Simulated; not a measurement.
# LaGaHSi, a composed functional: a self-consistent calculation at fixed positions

Program: an electronic-structure code (development build), plane waves with its own PAW datasets. The cell is a known structure type with other elements put in, at an estimated volume, with no exact symmetry. It was generated, and needn't be a real material.

## Input

Lengths are in Å, energies in eV and positions fractional. Keys for the starting density, mixing and convergence are left out.

```yaml
crystal:
  lattice:
    - [2.10881928, 3.54652241, 0.03343367]
    - [-2.04336719, 3.50873301, 0.00309999]
    - [0.03623284, 0.02519462, 4.86456954]
  atoms:
    - { symbol: La, position: [0.992923, 0.00587, 0.998483] }
    - { symbol: Ga, position: [0.656855, 0.660067, 0.528129] }
    - { symbol: H, position: [0.669199, 0.678496, 0.905307] }
    - { symbol: Si, position: [0.341468, 0.313942, 0.425228] }
kpoints:
  mp_grid: { grid: [5, 5, 4], shift: [0.5, 0.5, 0.0] }
magnetization:
  spin_polarized: false
scf:
  occupations: { method: gaussian, width: 0.0221 }
  lower_state_search: "off"
hamiltonian:
  pseudopotentials: { kind: paw }
  xc: { exchange: { rpbe: 0.64, rpw86: 0.36 }, correlation: lda }
basis:
  ecutwfc: 420
```

## Result

- Free energy: -10847.8806 eV per cell, -2711.9701 eV per atom (its zero depends on the PAW datasets)
- Energy extrapolated to zero smearing: -10847.8802 eV per cell
- Valence electrons: 29
- k-points at the start of the run: 51
- Spin: not polarised

Electrons near each atom are the smooth valence density's integral over a sphere (radii in Å: La 1.40, Ga 1.40, H 0.66, Si 1.40). The spheres may overlap, only waves up to 11 Å⁻¹ are summed, and the values aren't ionic charges.

| Atom | Electrons |
|---|---|
| La 1 | 8.26 |
| Ga 2 | 12.36 |
| H 3 | 0.72 |
| Si 4 | 3.51 |

Long-wave Fourier components of the smooth valence density, as its integral over the cell times exp(-iG·r), in electrons:

| h k l | d, Å | Re | Im |
|---|---|---|---|
| 0 0 1 | 4.864 | -5.29 | 1.30 |
| 1 0 0 | 3.607 | -1.63 | 7.80 |
| 0 1 0 | 3.550 | -1.19 | 7.32 |
| 1 1 0 | 3.527 | -0.37 | -8.24 |
| 1 0 1 | 2.922 | 6.87 | -6.62 |
| 0 1 -1 | 2.877 | 10.6 | -5.41 |
| 1 0 -1 | 2.873 | 10.8 | -5.13 |
| 1 1 1 | 2.869 | 9.56 | 6.26 |
| 0 1 1 | 2.857 | 6.32 | -6.94 |
| 1 1 -1 | 2.842 | 5.20 | 7.32 |
| 0 0 2 | 2.432 | 10.7 | -1.84 |
| 1 -1 0 | 2.076 | 9.41 | 0.28 |
| 2 1 0 | 2.062 | 9.22 | 1.19 |
| 1 0 2 | 2.033 | -0.59 | 6.88 |

This state isn't known to be the ground state.
